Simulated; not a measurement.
# Cu8Ba2S6, PBE: a self-consistent calculation at fixed positions

Program: an electronic-structure code (development build), plane waves with its own PAW datasets. The cell is a slab in vacuum. It was generated, and needn't be a real material.

## Input

Lengths are in Å, energies in eV and positions fractional. Keys for the starting density, mixing and convergence are left out.

```yaml
crystal:
  lattice:
    - [7.133304, 0.0, 0.0]
    - [1.072217, 3.752455, 0.0]
    - [0.0, 0.0, 23.13547436]
  atoms:
    - { symbol: Cu, position: [0.793569, 0.106671, 0.36837255] }
    - { symbol: Cu, position: [0.246202, 0.944173, 0.59729211] }
    - { symbol: Cu, position: [0.2244, 0.892797, 0.34429955] }
    - { symbol: Cu, position: [0.809745, 0.129625, 0.56704985] }
    - { symbol: Ba, position: [0.532463, 0.286646, 0.69648392] }
    - { symbol: Ba, position: [0.509573, 0.75715, 0.46969891] }
    - { symbol: S, position: [0.884813, 0.068167, 0.47231058] }
    - { symbol: S, position: [0.173167, 0.990368, 0.69542962] }
    - { symbol: S, position: [0.69675, 0.654955, 0.33559365] }
    - { symbol: S, position: [0.326749, 0.369744, 0.55695057] }
    - { symbol: S, position: [0.317384, 0.342709, 0.38743713] }
    - { symbol: S, position: [0.722496, 0.684662, 0.61178557] }
    - { symbol: Cu, position: [0.996792, 0.501966, 0.30351608] }
    - { symbol: Cu, position: [0.01677, 0.515476, 0.52337584] }
    - { symbol: Cu, position: [0.007668, 0.504152, 0.4156134] }
    - { symbol: Cu, position: [0.039983, 0.505541, 0.63719267] }
kpoints:
  mp_grid: { grid: [3, 5, 1], shift: [0.0, 0.5, 0.0] }
magnetization:
  spin_polarized: false
scf:
  occupations: { method: fermi_dirac }
hamiltonian:
  pseudopotentials: { kind: paw }
  xc: pbe
basis:
  ecutwfc: 420
efield:
  axis: 3
  dipole_correction: true
```

## Result

- Free energy: -70320.1257 eV per cell, -4395.0079 eV per atom (its zero depends on the PAW datasets)
- Energy extrapolated to zero smearing: -70320.0815 eV per cell
- Valence electrons: 208
- k-points at the start of the run: 8
- Spin: not polarised

Electrons near each atom are the smooth valence density's integral over a sphere (radii in Å: Cu 1.40, Ba 1.40, S 1.32). The spheres may overlap, only waves up to 11 Å⁻¹ are summed, and the values aren't ionic charges.

| Atom | Electrons |
|---|---|
| Cu 1 | 18.79 |
| Cu 2 | 18.91 |
| Cu 3 | 18.49 |
| Cu 4 | 18.81 |
| Ba 5 | 7.39 |
| Ba 6 | 7.44 |
| S 7 | 5.51 |
| S 8 | 5.32 |
| S 9 | 5.46 |
| S 10 | 5.57 |
| S 11 | 5.46 |
| S 12 | 5.48 |
| Cu 13 | 18.41 |
| Cu 14 | 18.73 |
| Cu 15 | 18.71 |
| Cu 16 | 18.62 |

Long-wave Fourier components of the smooth valence density, as its integral over the cell times exp(-iG·r), in electrons:

| h k l | d, Å | Re | Im |
|---|---|---|---|
| 0 0 1 | 23.136 | -148 | -12.4 |
| 0 0 2 | 11.568 | 25.4 | 5.62 |
| 0 0 3 | 7.712 | 54.4 | 19.1 |
| 1 0 0 | 6.859 | 69.5 | -7.12 |
| 1 0 1 | 6.576 | -42.1 | -13.7 |
| 1 0 -1 | 6.576 | -58.6 | 17.2 |
| 1 0 2 | 5.900 | 0.62 | 15.6 |
| 1 0 -2 | 5.900 | 21.2 | 1.61 |
| 0 0 4 | 5.784 | -52.4 | -39.3 |
| 1 0 3 | 5.125 | 21.5 | 0.61 |
| 1 0 -3 | 5.125 | 8.74 | -27.4 |
| 0 0 5 | 4.627 | 14.1 | 34.8 |
| 1 0 4 | 4.422 | -13.9 | -9.40 |
| 1 0 -4 | 4.422 | -13.6 | 26.9 |

This state isn't known to be the ground state.
